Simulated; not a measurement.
# Bi2B9PbAg, PBE: a self-consistent calculation at fixed positions

Program: an electronic-structure code (development build), plane waves with its own PAW datasets. The cell is a crystal's, with a point defect. It was generated, and needn't be a real material.

## Input

Lengths are in Å, energies in eV and positions fractional. Keys for the starting density, mixing and convergence are left out.

```yaml
crystal:
  lattice:
    - [-2.769782, 2.765594, 0.083445]
    - [2.866002, 0.483154, 13.221012]
    - [2.766122, 2.761941, 0.12563]
  atoms:
    - { symbol: Bi, position: [0.197082, 0.395039, 0.812761] }
    - { symbol: Bi, position: [0.793492, 0.61923, 0.134353] }
    - { symbol: B, position: [0.227684, 0.50018, 0.288054] }
    - { symbol: B, position: [0.562641, 0.007755, 0.469652] }
    - { symbol: Pb, position: [0.952671, 0.997568, 0.994137] }
    - { symbol: B, position: [0.059712, 0.18235, 0.406704] }
    - { symbol: B, position: [0.365871, 0.812522, 0.080245] }
    - { symbol: Ag, position: [0.569071, 0.168184, 0.42252] }
    - { symbol: B, position: [0.236878, 0.643919, 0.681058] }
    - { symbol: B, position: [0.675978, 0.346379, 0.385525] }
    - { symbol: B, position: [0.872006, 0.823432, 0.633997] }
    - { symbol: B, position: [0.622301, 0.167507, 0.928615] }
    - { symbol: B, position: [0.808575, 0.51978, 0.752613] }
kpoints:
  mp_grid: { grid: [5, 2, 5], shift: [0.5, 0.5, 0.0] }
magnetization:
  spin_polarized: false
scf:
  occupations: { method: fermi_dirac }
  lower_state_search: "off"
hamiltonian:
  pseudopotentials: { kind: paw }
  xc: pbe
basis:
  ecutwfc: 420
```

## Result

- Free energy: -45662.9887 eV per cell, -3512.5376 eV per atom (its zero depends on the PAW datasets)
- Energy extrapolated to zero smearing: -45662.8823 eV per cell
- Valence electrons: 90
- k-points at the start of the run: 25
- Spin: not polarised

Electrons near each atom are the smooth valence density's integral over a sphere (radii in Å: Bi 1.40, B 1.15, Pb 1.40, Ag 1.40). The spheres may overlap, only waves up to 11 Å⁻¹ are summed, and the values aren't ionic charges.

| Atom | Electrons |
|---|---|
| Bi 1 | 12.96 |
| Bi 2 | 13.01 |
| B 3 | 2.55 |
| B 4 | 2.41 |
| Pb 5 | 12.01 |
| B 6 | 2.75 |
| B 7 | 1.97 |
| Ag 8 | 19.22 |
| B 9 | 2.26 |
| B 10 | 2.22 |
| B 11 | 1.99 |
| B 12 | 2.77 |
| B 13 | 2.64 |

Long-wave Fourier components of the smooth valence density, as its integral over the cell times exp(-iG·r), in electrons:

| h k l | d, Å | Re | Im |
|---|---|---|---|
| 0 1 0 | 13.171 | -0.65 | -14.7 |
| 0 2 0 | 6.585 | 7.01 | -15.9 |
| 0 3 0 | 4.390 | -0.23 | -0.30 |
| 0 1 1 | 3.897 | -3.18 | 9.11 |
| 1 0 0 | 3.893 | 0.50 | 9.99 |
| 1 -1 0 | 3.846 | -0.36 | -4.49 |
| 0 0 1 | 3.826 | 2.91 | -4.30 |
| 0 2 1 | 3.654 | -3.67 | 13.0 |
| 1 1 0 | 3.630 | -7.67 | 18.8 |
| 1 -2 0 | 3.518 | -5.20 | -12.3 |
| 0 1 -1 | 3.486 | -5.94 | 18.4 |
| 0 4 0 | 3.293 | -13.6 | 13.9 |
| 0 3 1 | 3.236 | 32.6 | 6.43 |
| 1 2 0 | 3.206 | 32.6 | 8.52 |

This state isn't known to be the ground state.
